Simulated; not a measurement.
# LiPt, a composed functional: a self-consistent calculation at fixed positions

Program: an electronic-structure code (development build), plane waves with its own PAW datasets. The cell is a known structure type with other elements put in, at an estimated volume. It was generated, and needn't be a real material.

## Input

Lengths are in Å, energies in eV and positions fractional. Keys for the starting density, mixing and convergence are left out.

```yaml
crystal:
  lattice:
    - [1.388717, 2.405326, 0.0]
    - [-1.388717, 2.405326, 0.0]
    - [0.0, 0.0, 4.145727]
  atoms:
    - { symbol: Li, position: [0.0, 0.0, 0.0] }
    - { symbol: Pt, position: [0.3333, 0.3334, 0.5] }
kpoints:
  mp_grid: { grid: [7, 7, 4], shift: [0.0, 0.0, 0.0] }
magnetization:
  spin_polarized: false
scf:
  occupations: { method: tetrahedron }
  lower_state_search: "off"
hamiltonian:
  pseudopotentials: { kind: paw }
  xc: { exchange: r2scan, correlation: pbe }
basis:
  ecutwfc: 500
```

## Result

- Free energy: -12741.1270 eV per cell, -6370.5635 eV per atom (its zero depends on the PAW datasets)
- Valence electrons: 21
- k-points at the start of the run: 48
- Spin: not polarised

Electrons near each atom are the smooth valence density's integral over a sphere (radii in Å: Li 1.40, Pt 1.40). The spheres may overlap, only waves up to 11 Å⁻¹ are summed, and the values aren't ionic charges.

| Atom | Electrons |
|---|---|
| Li 1 | 3.10 |
| Pt 2 | 17.05 |

Long-wave Fourier components of the smooth valence density, as its integral over the cell times exp(-iG·r), in electrons:

| h k l | d, Å | Re | Im |
|---|---|---|---|
| 0 0 1 | 4.146 | -11.5 | 0.00 |
| 0 1 0 | 2.405 | -2.58 | -7.35 |
| 1 0 0 | 2.405 | -2.57 | -7.35 |
| 1 1 0 | 2.405 | -2.57 | 7.35 |
| 0 1 1 | 2.080 | 4.94 | 5.91 |
| 0 1 -1 | 2.080 | 4.94 | 5.91 |
| 1 0 1 | 2.080 | 4.94 | 5.91 |
| 1 0 -1 | 2.080 | 4.94 | 5.91 |
| 1 1 1 | 2.080 | 4.94 | -5.91 |
| 1 1 -1 | 2.080 | 4.94 | -5.91 |
| 0 0 2 | 2.073 | 8.08 | 0.00 |
| 0 1 2 | 1.570 | -0.59 | -3.25 |
| 0 1 -2 | 1.570 | -0.59 | -3.25 |
| 1 0 2 | 1.570 | -0.59 | -3.25 |

This state isn't known to be the ground state.
